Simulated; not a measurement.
# HfC2O2N, PBE: a self-consistent calculation at fixed positions

Program: an electronic-structure code (development build), plane waves with its own PAW datasets. The system is an isolated atom, molecule or cluster in a periodic box.

## Input

Lengths are in Å, energies in eV and positions fractional. Keys for the starting density, mixing and convergence are left out.

```yaml
crystal:
  lattice:
    - [13.02432, 0.0, 0.0]
    - [0.0, 14.142363, 0.0]
    - [0.0, 0.0, 12.604973]
  atoms:
    - { symbol: Hf, position: [0.549432428, 0.448306685, 0.555678196] }
    - { symbol: C, position: [0.612358883, 0.593905387, 0.605908424] }
    - { symbol: O, position: [0.644863029, 0.672938832, 0.633048182] }
    - { symbol: C, position: [0.415533849, 0.439751244, 0.431654542] }
    - { symbol: O, position: [0.355136971, 0.437490696, 0.366951818] }
    - { symbol: "N", position: [0.610260112, 0.327061168, 0.610820778] }
kpoints:
  mp_grid: { grid: [1, 1, 1], shift: [0.0, 0.0, 0.0] }
magnetization:
  spin_polarized: true
scf:
  occupations: { method: fermi_dirac }
hamiltonian:
  pseudopotentials: { kind: paw }
  xc: pbe
basis:
  ecutwfc: 420
```

## Result

- Free energy: -17733.8792 eV per cell, -2955.6465 eV per atom (its zero depends on the PAW datasets)
- Energy extrapolated to zero smearing: -17733.8541 eV per cell
- Valence electrons: 51
- k-points at the start of the run: 1
- Spin: collinear
- Total spin moment of the cell: about 1.0 μB

Electrons near each atom are the smooth valence density's integral over a sphere (radii in Å: Hf 1.40, C 1.06, O 0.95, N 1.02). The spheres may overlap, only waves up to 11 Å⁻¹ are summed, and the values aren't ionic charges. The spin moments are the program's own, from other spheres that don't overlap.

| Atom | Electrons | Spin moment, μB |
|---|---|---|
| Hf 1 | 24.08 | 0.18 |
| C 2 | 4.32 | 0.06 |
| O 3 | 5.78 | 0.08 |
| C 4 | 4.85 | 0.03 |
| O 5 | 5.98 | 0.05 |
| N 6 | 4.48 | -0.35 |

Long-wave Fourier components of the smooth valence density, as its integral over the cell times exp(-iG·r), in electrons:

| h k l | d, Å | Re | Im |
|---|---|---|---|
| 0 1 0 | 14.142 | -41.1 | -8.94 |
| 1 0 0 | 13.024 | -41.3 | 11.6 |
| 0 0 1 | 12.605 | -41.8 | 12.8 |
| 1 1 0 | 9.581 | 31.5 | 1.95 |
| 1 -1 0 | 9.581 | 36.7 | -15.5 |
| 0 1 1 | 9.410 | 32.7 | 0.49 |
| 0 1 -1 | 9.410 | 36.2 | 16.4 |
| 1 0 1 | 9.058 | 20.8 | -20.6 |
| 1 0 -1 | 9.058 | 48.5 | 1.18 |
| 1 1 1 | 7.627 | -18.0 | 6.10 |
| 1 1 -1 | 7.627 | -38.1 | -9.79 |
| 1 -1 1 | 7.627 | -20.4 | 21.4 |
| 1 -1 -1 | 7.627 | -40.2 | 7.20 |
| 0 2 0 | 7.071 | 20.4 | 16.7 |

This state isn't known to be the ground state.
